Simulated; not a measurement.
# Y2Rh4, r2SCAN: a self-consistent calculation at fixed positions

Program: an electronic-structure code (development build), plane waves with its own PAW datasets. The cell is a known structure type with other elements put in, at an estimated volume. It was generated, and needn't be a real material.

## Input

Lengths are in Å, energies in eV and positions fractional. Keys for the starting density, mixing and convergence are left out.

```yaml
crystal:
  lattice:
    - [0.0, 3.694526, 3.694526]
    - [3.694526, 0.0, 3.694526]
    - [3.694526, 3.694526, 0.0]
  atoms:
    - { symbol: "Y", position: [0.0, 0.0, 0.0] }
    - { symbol: "Y", position: [0.25, 0.25, 0.25] }
    - { symbol: Rh, position: [0.625, 0.625, 0.625] }
    - { symbol: Rh, position: [0.125, 0.625, 0.625] }
    - { symbol: Rh, position: [0.625, 0.625, 0.125] }
    - { symbol: Rh, position: [0.625, 0.125, 0.625] }
kpoints:
  mp_grid: { grid: [4, 4, 4], shift: [0.0, 0.0, 0.0] }
magnetization:
  spin_polarized: false
scf:
  occupations: { method: fermi_dirac }
  lower_state_search: "off"
hamiltonian:
  pseudopotentials: { kind: paw }
  xc: r2scan
basis:
  ecutwfc: 500
```

## Result

- Free energy: -33385.0404 eV per cell, -5564.1734 eV per atom (its zero depends on the PAW datasets)
- Energy extrapolated to zero smearing: -33384.9746 eV per cell
- Valence electrons: 90
- k-points at the start of the run: 8
- Spin: not polarised

Electrons near each atom are the smooth valence density's integral over a sphere (radii in Å: Y 1.40, Rh 1.40). The spheres may overlap, only waves up to 11 Å⁻¹ are summed, and the values aren't ionic charges.

| Atom | Electrons |
|---|---|
| Y 1 | 9.01 |
| Y 2 | 9.01 |
| Rh 3 | 16.55 |
| Rh 4 | 16.55 |
| Rh 5 | 16.55 |
| Rh 6 | 16.55 |

Long-wave Fourier components of the smooth valence density, as its integral over the cell times exp(-iG·r), in electrons:

| h k l | d, Å | Re | Im |
|---|---|---|---|
| 0 0 1 | 4.266 | -11.7 | 11.7 |
| 0 1 0 | 4.266 | -11.7 | 11.7 |
| 1 0 0 | 4.266 | -11.7 | 11.7 |
| 1 1 1 | 4.266 | -11.7 | -11.7 |
| 0 1 -1 | 2.612 | 8.66 | 0.00 |
| 1 0 -1 | 2.612 | 8.66 | 0.00 |
| 1 1 2 | 2.612 | 8.66 | 0.00 |
| 1 2 1 | 2.612 | 8.66 | 0.00 |
| 1 -1 0 | 2.612 | 8.66 | 0.00 |
| 2 1 1 | 2.612 | 8.66 | 0.00 |
| 0 1 2 | 2.228 | 14.5 | 14.5 |
| 0 2 1 | 2.228 | 14.5 | 14.5 |
| 1 0 2 | 2.228 | 14.5 | 14.5 |
| 1 1 -1 | 2.228 | 14.5 | -14.5 |

This state isn't known to be the ground state.
